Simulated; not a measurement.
# I2O2Br2, LDA with spin-orbit coupling: a self-consistent calculation at fixed positions

Program: an electronic-structure code (development build), plane waves with its own PAW datasets. The cell matches entry 9009193 of the Crystallography Open Database, at 1.015 times its volume per atom.

## Input

Lengths are in Å, energies in eV and positions fractional. Keys for the starting density, mixing and convergence are left out.

```yaml
crystal:
  lattice:
    - [4.069348, 0.0, 0.0]
    - [0.0, 3.629147, 0.0]
    - [0.0, 0.0, 8.692465]
  atoms:
    - { symbol: I, position: [0.0, 0.5, 0.113] }
    - { symbol: I, position: [0.5, 0.0, 0.887] }
    - { symbol: O, position: [0.0, 0.0, 0.98] }
    - { symbol: O, position: [0.5, 0.5, 0.02] }
    - { symbol: Br, position: [0.0, 0.0, 0.336] }
    - { symbol: Br, position: [0.5, 0.5, 0.664] }
kpoints:
  mp_grid: { grid: [5, 5, 2], shift: [0.0, 0.0, 0.5] }
magnetization:
  noncollinear: true
  spin_orbit: true
scf:
  occupations: { method: fermi_dirac }
hamiltonian:
  pseudopotentials: { kind: paw_fr }
  xc: lda
basis:
  ecutwfc: 420
```

## Result

- Free energy: -21207.2919 eV per cell, -3534.5487 eV per atom (its zero depends on the PAW datasets)
- Energy extrapolated to zero smearing: -21207.2343 eV per cell
- Valence electrons: 60
- k-points at the start of the run: 9
- Spin: spinor wavefunctions, with every site's spin moment under 0.01 μB

Electrons near each atom are the smooth valence density's integral over a sphere (radii in Å: I 1.40, O 0.95, Br 1.40). The spheres may overlap, only waves up to 11 Å⁻¹ are summed, and the values aren't ionic charges.

| Atom | Electrons |
|---|---|
| I 1 | 15.25 |
| I 2 | 15.25 |
| O 3 | 5.70 |
| O 4 | 5.70 |
| Br 5 | 6.09 |
| Br 6 | 6.09 |

Long-wave Fourier components of the smooth valence density, as its integral over the cell times exp(-iG·r), in electrons:

| h k l | d, Å | Re | Im |
|---|---|---|---|
| 0 0 1 | 8.693 | 28.7 | 0.00 |
| 0 0 2 | 4.346 | 9.49 | 0.00 |
| 1 0 1 | 3.686 | 0.00 | -20.5 |
| 1 0 -1 | 3.686 | 0.00 | 20.5 |
| 0 1 1 | 3.349 | 0.00 | 9.51 |
| 0 1 -1 | 3.349 | 0.00 | -9.51 |
| 1 0 2 | 2.970 | 0.00 | -12.6 |
| 1 0 -2 | 2.970 | 0.00 | 12.6 |
| 0 0 3 | 2.897 | 3.03 | 0.00 |
| 0 1 2 | 2.786 | 0.00 | 25.0 |
| 0 1 -2 | 2.786 | 0.00 | -25.0 |
| 1 1 0 | 2.708 | -5.56 | 0.00 |
| 1 -1 0 | 2.708 | -5.56 | 0.00 |
| 1 1 1 | 2.586 | -7.50 | 0.00 |

This state isn't known to be the ground state.
